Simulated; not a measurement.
# MnTi11O24, PBEsol: a self-consistent calculation at fixed positions

Program: an electronic-structure code (development build), plane waves with its own PAW datasets. The cell is a crystal's, with a point defect. It was generated, and needn't be a real material.

## Input

Lengths are in Å, energies in eV and positions fractional. Keys for the starting density, mixing and convergence are left out.

```yaml
crystal:
  lattice:
    - [4.58169388, 4.58169388, 0.0]
    - [-4.58169388, 4.58169388, 0.0]
    - [0.0, 0.0, 8.86557767]
  atoms:
    - { symbol: Mn, position: [0.0, 0.0, 0.0], spin: 5.0 }
    - { symbol: Ti, position: [0.0, 0.0, 0.333333333] }
    - { symbol: Ti, position: [0.0, 0.0, 0.666666667] }
    - { symbol: Ti, position: [0.5, 0.5, 0.0] }
    - { symbol: Ti, position: [0.5, 0.5, 0.333333333] }
    - { symbol: Ti, position: [0.5, 0.5, 0.666666667] }
    - { symbol: Ti, position: [0.5, 0.0, 0.166666667] }
    - { symbol: Ti, position: [0.5, 0.0, 0.5] }
    - { symbol: Ti, position: [0.5, 0.0, 0.833333333] }
    - { symbol: Ti, position: [0.0, 0.5, 0.166666667] }
    - { symbol: Ti, position: [0.0, 0.5, 0.5] }
    - { symbol: Ti, position: [0.0, 0.5, 0.833333333] }
    - { symbol: O, position: [0.316229966, 0.0, 0.0] }
    - { symbol: O, position: [0.304, 0.0, 0.333333333] }
    - { symbol: O, position: [0.304, 0.0, 0.666666667] }
    - { symbol: O, position: [0.804, 0.5, 0.0] }
    - { symbol: O, position: [0.804, 0.5, 0.333333333] }
    - { symbol: O, position: [0.804, 0.5, 0.666666667] }
    - { symbol: O, position: [0.683770034, 0.0, 0.0] }
    - { symbol: O, position: [0.696, 0.0, 0.333333333] }
    - { symbol: O, position: [0.696, 0.0, 0.666666667] }
    - { symbol: O, position: [0.196, 0.5, 0.0] }
    - { symbol: O, position: [0.196, 0.5, 0.333333333] }
    - { symbol: O, position: [0.196, 0.5, 0.666666667] }
    - { symbol: O, position: [0.5, 0.696, 0.166666667] }
    - { symbol: O, position: [0.5, 0.696, 0.5] }
    - { symbol: O, position: [0.5, 0.696, 0.833333333] }
    - { symbol: O, position: [0.0, 0.203971704, 0.173445327] }
    - { symbol: O, position: [0.0, 0.196, 0.5] }
    - { symbol: O, position: [0.0, 0.203971704, 0.826554673] }
    - { symbol: O, position: [0.5, 0.304, 0.166666667] }
    - { symbol: O, position: [0.5, 0.304, 0.5] }
    - { symbol: O, position: [0.5, 0.304, 0.833333333] }
    - { symbol: O, position: [0.0, 0.796028296, 0.173445327] }
    - { symbol: O, position: [0.0, 0.804, 0.5] }
    - { symbol: O, position: [0.0, 0.796028296, 0.826554673] }
kpoints:
  mp_grid: { grid: [3, 3, 2], shift: [0.5, 0.5, 0.0] }
magnetization:
  spin_polarized: true
scf:
  occupations: { method: gaussian, width: 0.0945 }
hamiltonian:
  pseudopotentials: { kind: paw }
  xc: pbesol
basis:
  ecutwfc: 420
total_charge: -2
```

## Result

- Free energy: -44566.3063 eV per cell, -1237.9530 eV per atom (its zero depends on the PAW datasets)
- Energy extrapolated to zero smearing: -44566.2892 eV per cell
- Valence electrons: 293
- k-points at the start of the run: 8
- Spin: collinear

Electrons near each atom are the smooth valence density's integral over a sphere (radii in Å: Mn 1.40, Ti 1.40, O 0.95). The spheres may overlap, only waves up to 11 Å⁻¹ are summed, and the values aren't ionic charges. The spin moments are the program's own, from other spheres that don't overlap.

| Atom | Electrons | Spin moment, μB |
|---|---|---|
| Mn 1 | 14.81 | 3.43 |
| Ti 2 | 12.08 | 0.03 |
| Ti 3 | 12.08 | 0.03 |
| Ti 4 | 12.05 | 0.03 |
| Ti 5 | 12.06 | 0.04 |
| Ti 6 | 12.06 | 0.04 |
| Ti 7 | 12.23 | 0.06 |
| Ti 8 | 12.06 | 0.01 |
| Ti 9 | 12.23 | 0.06 |
| Ti 10 | 12.22 | 0.09 |
| Ti 11 | 12.05 | 0.01 |
| Ti 12 | 12.22 | 0.09 |
| O 13 | 5.76 | 0.01 |
| O 14 | 5.77 | 0.00 |
| O 15 | 5.77 | 0.00 |
| O 16 | 5.77 | -0.01 |
| O 17 | 5.77 | 0.00 |
| O 18 | 5.77 | 0.00 |
| O 19 | 5.76 | 0.01 |
| O 20 | 5.77 | 0.00 |
| O 21 | 5.77 | 0.00 |
| O 22 | 5.77 | -0.01 |
| O 23 | 5.77 | 0.00 |
| O 24 | 5.77 | 0.00 |
| O 25 | 5.77 | 0.00 |
| O 26 | 5.77 | 0.00 |
| O 27 | 5.77 | 0.00 |
| O 28 | 5.75 | 0.02 |
| O 29 | 5.77 | 0.00 |
| O 30 | 5.75 | 0.02 |
| O 31 | 5.77 | 0.00 |
| O 32 | 5.77 | 0.00 |
| O 33 | 5.77 | 0.00 |
| O 34 | 5.75 | 0.02 |
| O 35 | 5.77 | 0.00 |
| O 36 | 5.75 | 0.02 |

Long-wave Fourier components of the smooth valence density, as its integral over the cell times exp(-iG·r), in electrons:

| h k l | d, Å | Re | Im |
|---|---|---|---|
| 0 0 1 | 8.866 | 2.27 | 0.00 |
| 0 1 0 | 6.479 | 2.06 | 0.00 |
| 1 0 0 | 6.479 | 2.38 | 0.00 |
| 0 1 1 | 5.231 | 2.42 | 0.00 |
| 0 1 -1 | 5.231 | 2.42 | 0.00 |
| 1 0 1 | 5.231 | 1.56 | 0.00 |
| 1 0 -1 | 5.231 | 1.56 | 0.00 |
| 1 1 0 | 4.582 | 1.34 | 0.00 |
| 1 -1 0 | 4.582 | 1.34 | 0.00 |
| 0 0 2 | 4.433 | 1.61 | 0.00 |
| 1 1 1 | 4.070 | 1.68 | 0.00 |
| 1 1 -1 | 4.070 | 1.68 | 0.00 |
| 1 -1 1 | 4.070 | 1.68 | 0.00 |
| 1 -1 -1 | 4.070 | 1.68 | 0.00 |

This state isn't known to be the ground state.
